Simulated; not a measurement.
# Mg6Ir2, r2SCAN: a self-consistent calculation at fixed positions

Program: an electronic-structure code (development build), plane waves with its own PAW datasets. The cell is a known structure type with other elements put in, at an estimated volume. It was generated, and needn't be a real material.

## Input

Lengths are in Å, energies in eV and positions fractional. Keys for the starting density, mixing and convergence are left out.

```yaml
crystal:
  lattice:
    - [4.57512503, 0.0, 0.0]
    - [-2.28756252, 3.96217678, 0.0]
    - [0.0, 0.0, 8.34171452]
  atoms:
    - { symbol: Mg, position: [0.3333, 0.6667, 0.583] }
    - { symbol: Mg, position: [0.6666, 0.3333, 0.083] }
    - { symbol: Mg, position: [0.3333, 0.6667, 0.917] }
    - { symbol: Mg, position: [0.6667, 0.3334, 0.417] }
    - { symbol: Ir, position: [0.0, 0.0, 0.25] }
    - { symbol: Ir, position: [0.0, 0.0, 0.75] }
    - { symbol: Mg, position: [0.3333, 0.6667, 0.25] }
    - { symbol: Mg, position: [0.6666, 0.3333, 0.75] }
kpoints:
  mp_grid: { grid: [5, 5, 2], shift: [0.0, 0.0, 0.5] }
magnetization:
  spin_polarized: false
scf:
  occupations: { method: fermi_dirac }
  lower_state_search: "off"
hamiltonian:
  pseudopotentials: { kind: paw }
  xc: r2scan
basis:
  ecutwfc: 500
```

## Result

- Free energy: -35455.0625 eV per cell, -4431.8828 eV per atom (its zero depends on the PAW datasets)
- Energy extrapolated to zero smearing: -35454.9733 eV per cell
- Valence electrons: 94
- k-points at the start of the run: 25
- Spin: not polarised

Electrons near each atom are the smooth valence density's integral over a sphere (radii in Å: Mg 1.40, Ir 1.40). The spheres may overlap, only waves up to 11 Å⁻¹ are summed, and the values aren't ionic charges.

| Atom | Electrons |
|---|---|
| Mg 1 | 8.97 |
| Mg 2 | 8.97 |
| Mg 3 | 8.97 |
| Mg 4 | 8.97 |
| Ir 5 | 15.87 |
| Ir 6 | 15.87 |
| Mg 7 | 9.31 |
| Mg 8 | 9.31 |

Long-wave Fourier components of the smooth valence density, as its integral over the cell times exp(-iG·r), in electrons:

| h k l | d, Å | Re | Im |
|---|---|---|---|
| 0 0 2 | 4.171 | -25.8 | 0.00 |
| 0 1 0 | 3.962 | 1.32 | 0.00 |
| 1 -1 0 | 3.962 | 1.31 | -0.01 |
| 1 0 0 | 3.962 | 1.32 | -0.01 |
| 0 1 1 | 3.579 | 0.08 | 0.00 |
| 0 1 -1 | 3.579 | -0.07 | 0.00 |
| 1 -1 1 | 3.579 | 0.07 | 0.00 |
| 1 -1 -1 | 3.579 | -0.07 | 0.00 |
| 1 0 1 | 3.579 | -0.08 | 0.00 |
| 1 0 -1 | 3.579 | 0.07 | 0.00 |
| 0 1 2 | 2.873 | -18.9 | 0.00 |
| 0 1 -2 | 2.873 | -18.9 | 0.00 |
| 1 -1 2 | 2.873 | -18.9 | 0.00 |
| 1 -1 -2 | 2.873 | -18.9 | 0.00 |

This state isn't known to be the ground state.
